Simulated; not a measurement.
# Sn2ZnNa5, a composed functional: a self-consistent calculation at fixed positions

Program: an electronic-structure code (development build), plane waves with its own PAW datasets. The cell is a crystal's, with a point defect. It was generated, and needn't be a real material.

## Input

Lengths are in Å, energies in eV and positions fractional. Keys for the starting density, mixing and convergence are left out.

```yaml
crystal:
  lattice:
    - [0.066258, 5.742268, -0.190679]
    - [5.102359, -2.810139, 0.080854]
    - [1.359503, 0.33717, -9.245057]
  atoms:
    - { symbol: Sn, position: [0.130473, 0.26969, 0.748515] }
    - { symbol: Sn, position: [0.871552, 0.737026, 0.24728] }
    - { symbol: Zn, position: [0.052114, 0.009456, 0.97661] }
    - { symbol: Na, position: [0.533716, 0.968911, 0.716491] }
    - { symbol: Na, position: [0.534414, 0.056363, 0.279347] }
    - { symbol: Na, position: [0.709367, 0.379805, 0.955178] }
    - { symbol: Na, position: [0.184471, 0.371048, 0.39719] }
    - { symbol: Na, position: [0.791238, 0.65857, 0.572121] }
kpoints:
  mp_grid: { grid: [4, 4, 2], shift: [0.5, 0.5, 0.5] }
magnetization:
  spin_polarized: false
scf:
  occupations: { method: fermi_dirac }
  lower_state_search: "off"
hamiltonian:
  pseudopotentials: { kind: paw }
  xc: { exchange: r2scan, correlation: pbe }
basis:
  ecutwfc: 500
```

## Result

- Free energy: -22845.0657 eV per cell, -2855.6332 eV per atom (its zero depends on the PAW datasets)
- Energy extrapolated to zero smearing: -22845.0001 eV per cell
- Valence electrons: 85
- k-points at the start of the run: 16
- Spin: not polarised

Electrons near each atom are the smooth valence density's integral over a sphere (radii in Å: Sn 1.40, Zn 1.40, Na 1.40). The spheres may overlap, only waves up to 11 Å⁻¹ are summed, and the values aren't ionic charges.

| Atom | Electrons |
|---|---|
| Sn 1 | 12.27 |
| Sn 2 | 12.17 |
| Zn 3 | 11.19 |
| Na 4 | 8.20 |
| Na 5 | 8.19 |
| Na 6 | 8.17 |
| Na 7 | 8.17 |
| Na 8 | 8.20 |

Long-wave Fourier components of the smooth valence density, as its integral over the cell times exp(-iG·r), in electrons:

| h k l | d, Å | Re | Im |
|---|---|---|---|
| 0 0 1 | 9.226 | 1.81 | 2.60 |
| 0 1 0 | 5.078 | 7.61 | -6.18 |
| 1 0 0 | 5.020 | 13.5 | 7.70 |
| 1 -1 0 | 4.963 | 14.6 | -5.84 |
| 0 1 1 | 4.755 | 23.2 | -5.36 |
| 1 0 1 | 4.676 | 13.4 | 2.19 |
| 0 0 2 | 4.613 | -13.2 | 7.38 |
| 1 -1 -1 | 4.395 | 13.2 | -11.3 |
| 1 -1 1 | 4.347 | -9.27 | -8.82 |
| 0 1 -1 | 4.195 | -2.97 | -7.40 |
| 1 0 -1 | 4.183 | -0.26 | 2.48 |
| 0 1 2 | 3.696 | 4.04 | -3.41 |
| 1 0 2 | 3.645 | 17.6 | 5.55 |
| 1 -1 -2 | 3.401 | 14.5 | -10.1 |

This state isn't known to be the ground state.
